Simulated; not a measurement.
# O6Pb2TeMgCo, r2SCAN: a self-consistent calculation at fixed positions

Program: an electronic-structure code (development build), plane waves with its own PAW datasets. The cell is a crystal's, with a point defect. It was generated, and needn't be a real material.

## Input

Lengths are in Å, energies in eV and positions fractional. Keys for the starting density, mixing and convergence are left out.

```yaml
crystal:
  lattice:
    - [-0.168332, 4.131821, 4.116665]
    - [4.005558, -0.121613, 4.069946]
    - [3.979839, 4.059384, -0.095894]
  atoms:
    - { symbol: O, position: [0.759266, 0.232686, 0.288707] }
    - { symbol: O, position: [0.298854, 0.705274, 0.249468] }
    - { symbol: O, position: [0.255256, 0.738318, 0.784779] }
    - { symbol: O, position: [0.728632, 0.27263, 0.747869] }
    - { symbol: O, position: [0.260607, 0.238608, 0.766279] }
    - { symbol: O, position: [0.712114, 0.75681, 0.245165] }
    - { symbol: Pb, position: [0.252136, 0.212246, 0.270027] }
    - { symbol: Pb, position: [0.778408, 0.720884, 0.750242] }
    - { symbol: Te, position: [0.518796, 0.521107, 0.489525] }
    - { symbol: Mg, position: [0.981272, 0.039921, 0.004187] }
    - { symbol: Co, position: [0.86989, 0.123155, 0.540152] }
kpoints:
  mp_grid: { grid: [4, 4, 4], shift: [0.0, 0.0, 0.5] }
magnetization:
  spin_polarized: false
scf:
  occupations: { method: fermi_dirac }
  lower_state_search: "off"
hamiltonian:
  pseudopotentials: { kind: paw }
  xc: r2scan
basis:
  ecutwfc: 500
```

## Result

- Free energy: -41294.4941 eV per cell, -3754.0449 eV per atom (its zero depends on the PAW datasets)
- Energy extrapolated to zero smearing: -41294.4487 eV per cell
- Valence electrons: 107
- k-points at the start of the run: 32
- Spin: not polarised

Electrons near each atom are the smooth valence density's integral over a sphere (radii in Å: O 0.95, Pb 1.40, Te 1.40, Mg 1.40, Co 1.39). The spheres may overlap, only waves up to 11 Å⁻¹ are summed, and the values aren't ionic charges.

| Atom | Electrons |
|---|---|
| O 1 | 6.02 |
| O 2 | 5.70 |
| O 3 | 5.62 |
| O 4 | 6.19 |
| O 5 | 5.62 |
| O 6 | 5.82 |
| Pb 7 | 12.11 |
| Pb 8 | 12.03 |
| Te 9 | 15.21 |
| Mg 10 | 9.49 |
| Co 11 | 20.59 |

Long-wave Fourier components of the smooth valence density, as its integral over the cell times exp(-iG·r), in electrons:

| h k l | d, Å | Re | Im |
|---|---|---|---|
| 1 0 0 | 4.873 | 4.11 | 13.0 |
| 0 1 0 | 4.799 | 5.68 | -10.9 |
| 0 0 1 | 4.759 | -19.0 | 2.87 |
| 1 1 1 | 4.613 | -21.1 | 3.76 |
| 1 0 1 | 4.153 | -1.82 | -6.00 |
| 1 1 0 | 4.139 | 24.6 | -6.18 |
| 0 1 1 | 4.072 | 2.70 | 8.53 |
| 1 -1 0 | 2.979 | 21.4 | 13.9 |
| 1 0 -1 | 2.955 | 15.2 | -15.7 |
| 0 1 -1 | 2.951 | 9.71 | 8.64 |
| 2 1 1 | 2.913 | 11.3 | -13.2 |
| 1 2 1 | 2.853 | 12.6 | 9.01 |
| 1 1 2 | 2.841 | 32.6 | -4.29 |
| 1 -1 1 | 2.533 | 1.42 | -10.1 |

This state isn't known to be the ground state.
